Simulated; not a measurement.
# Zn2Na2SbGa, a composed functional: a self-consistent calculation at fixed positions

Program: an electronic-structure code (development build), plane waves with its own PAW datasets. The cell is a crystal's, with a point defect. It was generated, and needn't be a real material.

## Input

Lengths are in Å, energies in eV and positions fractional. Keys for the starting density, mixing and convergence are left out.

```yaml
crystal:
  lattice:
    - [4.31014, -0.006596, 0.000909]
    - [-0.006596, 4.37176, 0.018743]
    - [0.001533, 0.031619, 7.56098]
  atoms:
    - { symbol: Zn, position: [0.79791, 0.223834, 0.529915] }
    - { symbol: Zn, position: [0.197123, 0.714915, 0.497721] }
    - { symbol: Na, position: [0.199722, 0.224391, 0.149511] }
    - { symbol: Na, position: [0.811346, 0.771296, 0.851393] }
    - { symbol: Sb, position: [0.248536, 0.244262, 0.68375] }
    - { symbol: Ga, position: [0.755522, 0.753556, 0.242397] }
kpoints:
  mp_grid: { grid: [4, 4, 3], shift: [0.0, 0.0, 0.5] }
magnetization:
  spin_polarized: false
scf:
  occupations: { method: fermi_dirac }
  lower_state_search: "off"
hamiltonian:
  pseudopotentials: { kind: paw }
  xc:
    exchange: { pbe: { weight: 1.0, kappa: 0.74, mu: 0.1895 } }
    correlation: lyp
basis:
  ecutwfc: 420
```

## Result

- Free energy: -19798.8773 eV per cell, -3299.8129 eV per atom (its zero depends on the PAW datasets)
- Energy extrapolated to zero smearing: -19798.8344 eV per cell
- Valence electrons: 70
- k-points at the start of the run: 26
- Spin: not polarised

Electrons near each atom are the smooth valence density's integral over a sphere (radii in Å: Zn 1.40, Na 1.40, Sb 1.40, Ga 1.40). The spheres may overlap, only waves up to 11 Å⁻¹ are summed, and the values aren't ionic charges.

| Atom | Electrons |
|---|---|
| Zn 1 | 11.47 |
| Zn 2 | 11.30 |
| Na 3 | 8.25 |
| Na 4 | 8.29 |
| Sb 5 | 13.43 |
| Ga 6 | 11.82 |

Long-wave Fourier components of the smooth valence density, as its integral over the cell times exp(-iG·r), in electrons:

| h k l | d, Å | Re | Im |
|---|---|---|---|
| 0 0 1 | 7.561 | -17.2 | 2.16 |
| 0 1 0 | 4.372 | 2.33 | -0.72 |
| 1 0 0 | 4.310 | 11.8 | -0.75 |
| 0 1 1 | 3.799 | 11.9 | 5.02 |
| 0 0 2 | 3.780 | -3.39 | -11.9 |
| 0 1 -1 | 3.771 | -8.54 | 4.43 |
| 1 0 1 | 3.745 | 4.14 | 5.30 |
| 1 0 -1 | 3.744 | -9.94 | 4.13 |
| 1 -1 0 | 3.074 | 15.2 | 1.91 |
| 1 1 0 | 3.065 | -14.2 | 3.70 |
| 0 1 2 | 2.872 | -22.5 | -3.39 |
| 1 -1 -1 | 2.853 | 18.4 | -0.65 |
| 0 1 -2 | 2.848 | 19.4 | -1.50 |
| 1 1 1 | 2.846 | -22.5 | -0.35 |

This state isn't known to be the ground state.
